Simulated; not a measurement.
# Ga2CdCl4, PBE0: a self-consistent calculation at fixed positions

Program: an electronic-structure code (development build), plane waves with its own PAW datasets. The cell is a known structure type with other elements put in, then strained and with its atoms displaced. It was generated, and needn't be a real material.

## Input

Lengths are in Å, energies in eV and positions fractional. Keys for the starting density, mixing and convergence are left out.

```yaml
crystal:
  lattice:
    - [-0.032975, 5.836382, 0.072885]
    - [5.816194, -0.032975, -0.045238]
    - [2.932475, 2.835864, -5.230435]
  atoms:
    - { symbol: Ga, position: [0.498381, 0.504359, 0.995475] }
    - { symbol: Ga, position: [0.743429, 0.250452, 0.508496] }
    - { symbol: Cd, position: [0.012738, 0.016069, 0.995938] }
    - { symbol: Cl, position: [0.403741, 0.414282, 0.706165] }
    - { symbol: Cl, position: [0.585884, 0.121475, 0.285038] }
    - { symbol: Cl, position: [0.876394, 0.858217, 0.729408] }
    - { symbol: Cl, position: [0.141549, 0.60369, 0.270413] }
kpoints:
  mp_grid: { grid: [2, 3, 2], shift: [0, 0, 0] }
magnetization:
  spin_polarized: false
scf:
  occupations: { method: fermi_dirac }
hamiltonian:
  pseudopotentials: { kind: paw }
  xc: pbe0
total_charge: -2
basis:
  ecutwfc: 420
```

## Result

The hybrid ran on the mesh above. Its free energy and density were then corrected to a 4×4×4 mesh, by adding the change that a PBE run showed between the two meshes.

- Free energy: -20133.5641 eV per cell, -2876.2234 eV per atom (its zero depends on the PAW datasets)
- Valence electrons: 76
- k-points at the start of the run: 8
- Spin: not polarised

Electrons near each atom are the smooth valence density's integral over a sphere (radii in Å: Ga 1.40, Cd 1.40, Cl 1.28). The spheres may overlap, only waves up to 11 Å⁻¹ are summed, and the values aren't ionic charges.

| Atom | Electrons |
|---|---|
| Ga 1 | 12.16 |
| Ga 2 | 12.16 |
| Cd 3 | 18.93 |
| Cl 4 | 6.44 |
| Cl 5 | 6.40 |
| Cl 6 | 6.41 |
| Cl 7 | 6.41 |

Long-wave Fourier components of the smooth valence density, as its integral over the cell times exp(-iG·r), in electrons:

| h k l | d, Å | Re | Im |
|---|---|---|---|
| 0 0 1 | 5.243 | 13.1 | 1.25 |
| 1 0 0 | 5.153 | 3.71 | 8.96 |
| 0 1 1 | 5.119 | 5.23 | 9.73 |
| 0 1 0 | 5.053 | 4.23 | -11.6 |
| 1 0 1 | 5.045 | 4.85 | -11.5 |
| 1 -1 0 | 4.142 | 16.3 | 0.16 |
| 1 1 1 | 4.096 | 16.0 | -2.75 |
| 1 -1 -1 | 3.296 | 32.9 | -14.4 |
| 1 1 0 | 3.238 | 33.0 | 12.9 |
| 1 1 2 | 3.217 | 33.1 | -17.3 |
| 1 -1 1 | 3.206 | 33.0 | 16.3 |
| 1 0 -1 | 3.032 | 7.68 | -10.7 |
| 0 1 2 | 3.016 | 4.54 | -9.62 |
| 0 1 -1 | 2.975 | 5.38 | 8.72 |

This state isn't known to be the ground state.
